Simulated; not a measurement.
# Hf2Si2Se2, a composed functional: a self-consistent calculation at fixed positions

Program: an electronic-structure code (development build), plane waves with its own PAW datasets. The cell matches entry 1538433 of the Crystallography Open Database, at 1.025 times its volume per atom.

## Input

Lengths are in Å, energies in eV and positions fractional. Keys for the starting density, mixing and convergence are left out.

```yaml
crystal:
  lattice:
    - [3.660455, 0.0, 0.0]
    - [0.0, 3.660455, 0.0]
    - [0.0, 0.0, 8.389802]
  atoms:
    - { symbol: Hf, position: [0.0, 0.5, 0.259] }
    - { symbol: Hf, position: [0.5, 0.0, 0.741] }
    - { symbol: Si, position: [0.0, 0.0, 0.0] }
    - { symbol: Si, position: [0.5, 0.5, 0.0] }
    - { symbol: Se, position: [0.0, 0.5, 0.615] }
    - { symbol: Se, position: [0.5, 0.0, 0.385] }
kpoints:
  mp_grid: { grid: [3, 3, 1], shift: [0, 0, 0] }
magnetization:
  spin_polarized: false
scf:
  occupations: { method: fermi_dirac, width: 0.0115 }
hamiltonian:
  pseudopotentials: { kind: paw }
  xc: { preset: r2scan0, exx: 0.266 }
basis:
  ecutwfc: 500
```

## Result

The hybrid ran on the mesh above. Its free energy and density were then corrected to a 5×5×2 mesh, by adding the change that an r2SCAN run showed between the two meshes.

- Free energy: -43696.0039 eV per cell, -7282.6673 eV per atom (its zero depends on the PAW datasets)
- Valence electrons: 92
- k-points at the start of the run: 3
- Spin: not polarised

Electrons near each atom are the smooth valence density's integral over a sphere (radii in Å: Hf 1.40, Si 1.40, Se 1.40). The spheres may overlap, only waves up to 11 Å⁻¹ are summed, and the values aren't ionic charges.

| Atom | Electrons |
|---|---|
| Hf 1 | 23.83 |
| Hf 2 | 23.83 |
| Si 3 | 3.50 |
| Si 4 | 3.50 |
| Se 5 | 15.24 |
| Se 6 | 15.24 |

Long-wave Fourier components of the smooth valence density, as its integral over the cell times exp(-iG·r), in electrons:

| h k l | d, Å | Re | Im |
|---|---|---|---|
| 0 0 1 | 8.390 | -18.5 | 0.00 |
| 0 0 2 | 4.195 | -33.5 | 0.00 |
| 0 1 1 | 3.355 | 0.00 | 21.6 |
| 0 1 -1 | 3.355 | 0.00 | -21.6 |
| 1 0 1 | 3.355 | 0.00 | -21.6 |
| 1 0 -1 | 3.355 | 0.00 | 21.6 |
| 0 0 3 | 2.797 | 18.7 | 0.00 |
| 0 1 2 | 2.758 | 0.00 | 16.9 |
| 0 1 -2 | 2.758 | 0.00 | -16.9 |
| 1 0 2 | 2.758 | 0.00 | -16.9 |
| 1 0 -2 | 2.758 | 0.00 | 16.9 |
| 1 1 0 | 2.588 | -49.5 | 0.00 |
| 1 -1 0 | 2.588 | -49.5 | 0.00 |
| 1 1 1 | 2.473 | 16.9 | 0.00 |

This state isn't known to be the ground state.
